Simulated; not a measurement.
# S8Y4K2Cu2, PBE: a self-consistent calculation at fixed positions

Program: an electronic-structure code (development build), plane waves with its own PAW datasets. The cell is strained, with displaced atoms. It was generated, and needn't be a real material.

## Input

Lengths are in Å, energies in eV and positions fractional. Keys for the starting density, mixing and convergence are left out.

```yaml
crystal:
  lattice:
    - [4.000833, -0.00708, -0.016179]
    - [2.012383, -6.808638, -0.00646]
    - [0.05602, 0.003338, -13.939981]
  atoms:
    - { symbol: S, position: [0.297771, 0.482308, 0.403489] }
    - { symbol: S, position: [0.710572, 0.567522, 0.882692] }
    - { symbol: S, position: [0.779449, 0.528493, 0.626734] }
    - { symbol: S, position: [0.189545, 0.492921, 0.103567] }
    - { symbol: "Y", position: [0.338394, 0.267748, 0.93044] }
    - { symbol: "Y", position: [0.659402, 0.724696, 0.45075] }
    - { symbol: "Y", position: [0.613863, 0.753629, 0.083486] }
    - { symbol: "Y", position: [0.349582, 0.233035, 0.578872] }
    - { symbol: S, position: [0.012693, 0.986197, 0.000488] }
    - { symbol: S, position: [0.023474, 0.029325, 0.505814] }
    - { symbol: K, position: [0.130365, 0.838751, 0.736299] }
    - { symbol: K, position: [0.838833, 0.179662, 0.271745] }
    - { symbol: S, position: [0.465057, 0.096918, 0.776493] }
    - { symbol: S, position: [0.62959, 0.842636, 0.244965] }
    - { symbol: Cu, position: [0.852891, 0.315435, 0.75052] }
    - { symbol: Cu, position: [0.135881, 0.687495, 0.247525] }
kpoints:
  mp_grid: { grid: [5, 3, 2], shift: [0.0, 0.0, 0.5] }
magnetization:
  spin_polarized: false
scf:
  occupations: { method: fermi_dirac }
  lower_state_search: "off"
hamiltonian:
  pseudopotentials: { kind: paw }
  xc: pbe
basis:
  ecutwfc: 420
```

## Result

- Free energy: -38960.1076 eV per cell, -2435.0067 eV per atom (its zero depends on the PAW datasets)
- Energy extrapolated to zero smearing: -38960.1013 eV per cell
- Valence electrons: 148
- k-points at the start of the run: 15
- Spin: not polarised

Electrons near each atom are the smooth valence density's integral over a sphere (radii in Å: S 1.32, Y 1.40, K 1.40, Cu 1.40). The spheres may overlap, only waves up to 11 Å⁻¹ are summed, and the values aren't ionic charges.

| Atom | Electrons |
|---|---|
| S 1 | 5.38 |
| S 2 | 5.27 |
| S 3 | 5.39 |
| S 4 | 5.43 |
| Y 5 | 8.82 |
| Y 6 | 8.77 |
| Y 7 | 9.03 |
| Y 8 | 8.88 |
| S 9 | 5.33 |
| S 10 | 5.44 |
| K 11 | 7.94 |
| K 12 | 7.85 |
| S 13 | 5.49 |
| S 14 | 5.78 |
| Cu 15 | 18.55 |
| Cu 16 | 18.85 |

Long-wave Fourier components of the smooth valence density, as the integral over the cell of the density times exp(-iG·r), in electrons:

| h k l | d, Å | Re | Im |
|---|---|---|---|
| 0 0 1 | 13.940 | -0.82 | 2.42 |
| 0 0 2 | 6.970 | -24.2 | -2.16 |
| 0 1 0 | 6.805 | -10.8 | 2.89 |
| 0 1 -1 | 6.117 | -38.8 | 0.45 |
| 0 1 1 | 6.114 | 38.7 | 3.56 |
| 0 1 -2 | 4.870 | 0.33 | -0.07 |
| 0 1 2 | 4.868 | 10.8 | -1.55 |
| 0 0 3 | 4.646 | -2.31 | -0.04 |
| 1 1 0 | 3.842 | 4.04 | -1.63 |
| 0 1 -3 | 3.838 | 2.66 | -6.96 |
| 0 1 3 | 3.836 | -0.74 | -3.44 |
| 1 0 0 | 3.835 | 13.1 | 1.58 |
| 1 1 1 | 3.711 | 24.2 | 0.91 |
| 1 0 1 | 3.705 | -13.0 | -2.61 |

This state isn't known to be the ground state.
